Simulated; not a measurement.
# K2P2Mn2, HSE06: a self-consistent calculation at fixed positions

Program: an electronic-structure code (development build), plane waves with its own PAW datasets. The cell matches entry 1521902 of the Crystallography Open Database, at 1.000 times its volume per atom.

## Input

Lengths are in Å, energies in eV and positions fractional. Keys for the starting density, mixing and convergence are left out.

```yaml
crystal:
  lattice:
    - [4.235118, 0.0, 0.0]
    - [0.0, 4.235118, 0.0]
    - [0.0, 0.0, 7.617252]
  atoms:
    - { symbol: K, position: [0.0, 0.5, 0.644] }
    - { symbol: K, position: [0.5, 0.0, 0.356] }
    - { symbol: P, position: [0.0, 0.5, 0.182] }
    - { symbol: P, position: [0.5, 0.0, 0.818] }
    - { symbol: Mn, position: [0.0, 0.0, 0.0] }
    - { symbol: Mn, position: [0.5, 0.5, 0.0] }
kpoints:
  mp_grid: { grid: [3, 3, 1], shift: [0, 0, 0] }
magnetization:
  spin_polarized: false
scf:
  occupations: { method: gaussian, width: 0.0943 }
hamiltonian:
  pseudopotentials: { kind: paw }
  xc: hse06
basis:
  ecutwfc: 420
```

## Result

The hybrid ran on the mesh above. Its free energy and density were then corrected to a 4×4×3 mesh, by adding the change that a PBE run showed between the two meshes.

- Free energy: -12381.8744 eV per cell, -2063.6457 eV per atom (its zero depends on the PAW datasets)
- Valence electrons: 58
- k-points at the start of the run: 3
- Spin: not polarised

Electrons near each atom are the smooth valence density's integral over a sphere (radii in Å: K 1.40, P 1.39, Mn 1.40). The spheres may overlap, only waves up to 11 Å⁻¹ are summed, and the values aren't ionic charges.

| Atom | Electrons |
|---|---|
| K 1 | 7.88 |
| K 2 | 7.88 |
| P 3 | 4.49 |
| P 4 | 4.49 |
| Mn 5 | 14.27 |
| Mn 6 | 14.27 |

Long-wave Fourier components of the smooth valence density, as its integral over the cell times exp(-iG·r), in electrons:

| h k l | d, Å | Re | Im |
|---|---|---|---|
| 0 0 1 | 7.617 | 21.9 | 0.00 |
| 0 0 2 | 3.809 | 16.8 | 0.00 |
| 0 1 1 | 3.701 | 0.00 | -4.52 |
| 0 1 -1 | 3.701 | 0.00 | 4.52 |
| 1 0 1 | 3.701 | 0.00 | 4.52 |
| 1 0 -1 | 3.701 | 0.00 | -4.52 |
| 1 1 0 | 2.995 | 6.91 | 0.00 |
| 1 -1 0 | 2.995 | 6.91 | 0.00 |
| 0 1 2 | 2.832 | 0.00 | 11.5 |
| 0 1 -2 | 2.832 | 0.00 | -11.5 |
| 1 0 2 | 2.832 | 0.00 | -11.5 |
| 1 0 -2 | 2.832 | 0.00 | 11.5 |
| 1 1 1 | 2.787 | 24.5 | 0.00 |
| 1 1 -1 | 2.787 | 24.5 | 0.00 |

This state isn't known to be the ground state.
